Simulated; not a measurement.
# CaVO3, CAM-B3LYP: a self-consistent calculation at fixed positions

Program: an electronic-structure code (development build), plane waves with its own PAW datasets. The cell is a known structure type with other elements put in, at an estimated volume. It was generated, and needn't be a real material.

## Input

Lengths are in Å, energies in eV and positions fractional. Keys for the starting density, mixing and convergence are left out.

```yaml
crystal:
  lattice:
    - [3.787598, 0.0, 0.0]
    - [0.0, 3.787598, 0.0]
    - [0.0, 0.0, 3.787598]
  atoms:
    - { symbol: Ca, position: [0.0, 0.0, 0.0] }
    - { symbol: V, position: [0.5, 0.5, 0.5], spin: 2.0 }
    - { symbol: O, position: [0.5, 0.5, 0.0] }
    - { symbol: O, position: [0.0, 0.5, 0.5] }
    - { symbol: O, position: [0.5, 0.0, 0.5] }
kpoints:
  mp_grid: { grid: [5, 5, 5], shift: [0, 0, 0] }
magnetization:
  spin_polarized: true
scf:
  occupations: { method: fermi_dirac }
hamiltonian:
  pseudopotentials: { kind: paw }
  xc: cam_b3lyp
basis:
  ecutwfc: 420
```

## Result

- Free energy: -6454.8763 eV per cell, -1290.9753 eV per atom (its zero depends on the PAW datasets)
- Energy extrapolated to zero smearing: -6454.8763 eV per cell
- Valence electrons: 41
- k-points at the start of the run: 10
- Spin: collinear
- Total spin moment of the cell: about 1.0 μB

Electrons near each atom are the smooth valence density's integral over a sphere (radii in Å: Ca 1.40, V 1.40, O 0.95). The spheres may overlap, only waves up to 11 Å⁻¹ are summed, and the values aren't ionic charges. The spin moments are the program's own, from other spheres that don't overlap.

| Atom | Electrons | Spin moment, μB |
|---|---|---|
| Ca 1 | 8.34 | 0.00 |
| V 2 | 13.66 | 0.78 |
| O 3 | 5.82 | 0.01 |
| O 4 | 5.82 | 0.01 |
| O 5 | 5.82 | 0.01 |

Long-wave Fourier components of the smooth valence density, as its integral over the cell times exp(-iG·r), in electrons:

| h k l | d, Å | Re | Im |
|---|---|---|---|
| 0 0 1 | 3.788 | -7.85 | 0.00 |
| 0 1 0 | 3.788 | -7.85 | 0.00 |
| 1 0 0 | 3.788 | -7.85 | 0.00 |
| 0 1 1 | 2.678 | 8.20 | 0.00 |
| 0 1 -1 | 2.678 | 8.32 | 0.00 |
| 1 0 1 | 2.678 | 8.20 | 0.00 |
| 1 0 -1 | 2.678 | 8.32 | 0.00 |
| 1 1 0 | 2.678 | 8.20 | 0.00 |
| 1 -1 0 | 2.678 | 8.32 | 0.00 |
| 1 1 1 | 2.187 | 8.27 | 0.00 |
| 1 1 -1 | 2.187 | 8.16 | 0.00 |
| 1 -1 1 | 2.187 | 8.16 | 0.00 |
| 1 -1 -1 | 2.187 | 8.16 | 0.00 |
| 0 0 2 | 1.894 | 17.0 | 0.00 |

This state isn't known to be the ground state. A hybrid can settle in a wrong state on a partly filled d or f shell, so these values are doubtful.
